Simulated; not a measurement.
# Cu4N2, a composed functional: a self-consistent calculation at fixed positions

Program: an electronic-structure code (development build), plane waves with its own PAW datasets. The cell is a known structure type with other elements put in, at an estimated volume. It was generated, and needn't be a real material.

## Input

Lengths are in Å, energies in eV and positions fractional. Keys for the starting density, mixing and convergence are left out.

```yaml
crystal:
  lattice:
    - [3.47203222, 0.0, 0.0]
    - [0.0, 3.47203222, 0.0]
    - [0.0, 0.0, 5.29778656]
  atoms:
    - { symbol: Cu, position: [0.0, 0.0, 0.0], spin: 1.0 }
    - { symbol: Cu, position: [0.5, 0.5, 0.0], spin: 1.0 }
    - { symbol: "N", position: [0.5, 0.0, 0.7], spin: 0.0 }
    - { symbol: "N", position: [0.0, 0.5, 0.3], spin: 0.0 }
    - { symbol: Cu, position: [0.5, 0.0, 0.27], spin: 1.0 }
    - { symbol: Cu, position: [0.0, 0.5, 0.73], spin: 1.0 }
kpoints:
  mp_grid: { grid: [5, 5, 4], shift: [0, 0, 0] }
magnetization:
  spin_polarized: true
scf:
  occupations: { method: fermi_dirac }
hamiltonian:
  pseudopotentials: { kind: paw }
  xc:
    exchange: pbe
    correlation: pbe
    exx: { coeff: 0.236, omega: 0.1 }
basis:
  ecutwfc: 420
```

## Result

- Free energy: -27255.9701 eV per cell, -4542.6617 eV per atom (its zero depends on the PAW datasets)
- Energy extrapolated to zero smearing: -27255.9537 eV per cell
- Valence electrons: 86
- k-points at the start of the run: 18
- Spin: collinear
- Total spin moment of the cell: about -2.0 μB

Electrons near each atom are the smooth valence density's integral over a sphere (radii in Å: Cu 1.40, N 1.02). The spheres may overlap, only waves up to 11 Å⁻¹ are summed, and the values aren't ionic charges. The spin moments are the program's own, from other spheres that don't overlap.

| Atom | Electrons | Spin moment, μB |
|---|---|---|
| Cu 1 | 19.25 | -0.12 |
| Cu 2 | 19.25 | -0.12 |
| N 3 | 4.43 | -0.76 |
| N 4 | 4.43 | -0.76 |
| Cu 5 | 18.83 | -0.18 |
| Cu 6 | 18.83 | -0.18 |

Long-wave Fourier components of the smooth valence density, as its integral over the cell times exp(-iG·r), in electrons:

| h k l | d, Å | Re | Im |
|---|---|---|---|
| 0 0 1 | 5.298 | 27.5 | 0.00 |
| 0 1 1 | 2.904 | 0.00 | -22.4 |
| 0 1 -1 | 2.904 | 0.00 | 22.4 |
| 1 0 1 | 2.904 | 0.00 | 22.4 |
| 1 0 -1 | 2.904 | 0.00 | -22.4 |
| 0 0 2 | 2.649 | -3.84 | 0.00 |
| 1 1 0 | 2.455 | -5.40 | 0.00 |
| 1 -1 0 | 2.455 | -5.40 | 0.00 |
| 1 1 1 | 2.228 | 29.2 | 0.00 |
| 1 1 -1 | 2.228 | 29.2 | 0.00 |
| 1 -1 1 | 2.228 | 29.2 | 0.00 |
| 1 -1 -1 | 2.228 | 29.2 | 0.00 |
| 0 1 2 | 2.106 | 0.00 | 3.24 |
| 0 1 -2 | 2.106 | 0.00 | -3.24 |

This state isn't known to be the ground state.
